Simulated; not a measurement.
# CY4, r2SCAN: a self-consistent calculation at fixed positions

Program: an electronic-structure code (development build), plane waves with its own PAW datasets. The cell is a crystal's, with a point defect. It was generated, and needn't be a real material.

## Input

Lengths are in Å, energies in eV and positions fractional. Keys for the starting density, mixing and convergence are left out.

```yaml
crystal:
  lattice:
    - [5.450841, 3.143674, 0.020566]
    - [-1.83269, 3.170941, -0.014716]
    - [1.846089, 1.036646, 6.124636]
  atoms:
    - { symbol: C, position: [0.008695, 0.004325, 0.006966] }
    - { symbol: "Y", position: [0.238902, 0.489988, 0.776219] }
    - { symbol: "Y", position: [0.747177, 0.002679, 0.772367] }
    - { symbol: "Y", position: [0.25733, 0.990005, 0.226081] }
    - { symbol: "Y", position: [0.762565, 0.490148, 0.226722] }
kpoints:
  mp_grid: { grid: [3, 5, 3], shift: [0.0, 0.0, 0.0] }
magnetization:
  spin_polarized: false
scf:
  occupations: { method: tetrahedron }
hamiltonian:
  pseudopotentials: { kind: paw }
  xc: r2scan
basis:
  ecutwfc: 500
```

## Result

- Free energy: -15691.2406 eV per cell, -3138.2481 eV per atom (its zero depends on the PAW datasets)
- Valence electrons: 48
- k-points at the start of the run: 23
- Spin: not polarised

Electrons near each atom are the smooth valence density's integral over a sphere (radii in Å: C 1.06, Y 1.40). The spheres may overlap, only waves up to 11 Å⁻¹ are summed, and the values aren't ionic charges.

| Atom | Electrons |
|---|---|
| C 1 | 3.67 |
| Y 2 | 8.85 |
| Y 3 | 8.80 |
| Y 4 | 8.83 |
| Y 5 | 8.84 |

Long-wave Fourier components of the smooth valence density, as its integral over the cell times exp(-iG·r), in electrons:

| h k l | d, Å | Re | Im |
|---|---|---|---|
| 0 0 1 | 6.117 | 9.00 | -0.17 |
| 1 0 0 | 5.940 | 4.34 | -0.19 |
| 1 0 1 | 5.205 | 3.59 | -0.42 |
| 1 0 -1 | 3.696 | 3.11 | -0.33 |
| 0 1 0 | 3.662 | 2.92 | -0.59 |
| 1 0 2 | 3.179 | 2.33 | -0.42 |
| 0 1 -1 | 3.153 | 2.04 | -0.04 |
| 0 1 1 | 3.131 | 2.87 | -0.27 |
| 1 1 0 | 3.120 | 1.77 | -0.29 |
| 1 -1 0 | 3.115 | 0.93 | 0.00 |
| 2 0 1 | 3.104 | 1.52 | -0.38 |
| 0 0 2 | 3.059 | -17.6 | -0.15 |
| 1 -1 1 | 3.003 | -18.1 | 0.95 |
| 1 1 1 | 2.988 | -17.9 | -0.96 |

This state isn't known to be the ground state.
